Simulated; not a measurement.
# Si2Cu2Ca, a composed functional: a self-consistent calculation at fixed positions

Program: an electronic-structure code (development build), plane waves with its own PAW datasets. The cell is a crystal's, with a point defect. It was generated, and needn't be a real material.

## Input

Lengths are in Å, energies in eV and positions fractional. Keys for the starting density, mixing and convergence are left out.

```yaml
crystal:
  lattice:
    - [-0.020129, 3.950847, -0.00133]
    - [3.957154, -0.020129, -0.013803]
    - [1.985595, 1.967005, -4.887902]
  atoms:
    - { symbol: Si, position: [0.389096, 0.381787, 0.229964] }
    - { symbol: Si, position: [0.602694, 0.611239, 0.781234] }
    - { symbol: Cu, position: [0.988354, 0.999385, 0.006478] }
    - { symbol: Cu, position: [0.754341, 0.248742, 0.498895] }
    - { symbol: Ca, position: [0.249606, 0.754214, 0.507656] }
kpoints:
  mp_grid: { grid: [5, 5, 4], shift: [0.0, 0.5, 0.0] }
magnetization:
  spin_polarized: false
scf:
  occupations: { method: fermi_dirac }
  lower_state_search: "off"
hamiltonian:
  pseudopotentials: { kind: paw }
  xc: { exchange: pbe, correlation: pbe }
basis:
  ecutwfc: 420
```

## Result

- Free energy: -16334.7114 eV per cell, -3266.9423 eV per atom (its zero depends on the PAW datasets)
- Energy extrapolated to zero smearing: -16334.6738 eV per cell
- Valence electrons: 56
- k-points at the start of the run: 51
- Spin: not polarised

Electrons near each atom are the smooth valence density's integral over a sphere (radii in Å: Si 1.40, Cu 1.40, Ca 1.40). The spheres may overlap, only waves up to 11 Å⁻¹ are summed, and the values aren't ionic charges.

| Atom | Electrons |
|---|---|
| Si 1 | 3.72 |
| Si 2 | 3.70 |
| Cu 3 | 18.15 |
| Cu 4 | 18.89 |
| Ca 5 | 9.28 |

Long-wave Fourier components of the smooth valence density, as its integral over the cell times exp(-iG·r), in electrons:

| h k l | d, Å | Re | Im |
|---|---|---|---|
| 0 0 1 | 4.880 | -7.02 | -0.46 |
| 0 1 1 | 3.676 | 12.3 | 8.60 |
| 1 0 1 | 3.663 | 13.2 | -8.60 |
| 1 0 0 | 3.661 | 13.4 | 10.2 |
| 0 1 0 | 3.658 | 13.4 | -9.13 |
| 1 -1 0 | 2.810 | -3.55 | 1.33 |
| 1 1 1 | 2.782 | -3.53 | 1.09 |
| 0 1 2 | 2.522 | 14.7 | -9.54 |
| 1 0 2 | 2.512 | 13.6 | 8.33 |
| 1 0 -1 | 2.511 | 13.0 | -6.89 |
| 0 1 -1 | 2.505 | 13.9 | 9.07 |
| 0 0 2 | 2.440 | 29.9 | -1.28 |
| 1 -1 -1 | 2.440 | 30.8 | 1.25 |
| 1 -1 1 | 2.431 | 30.7 | -0.08 |

This state isn't known to be the ground state.
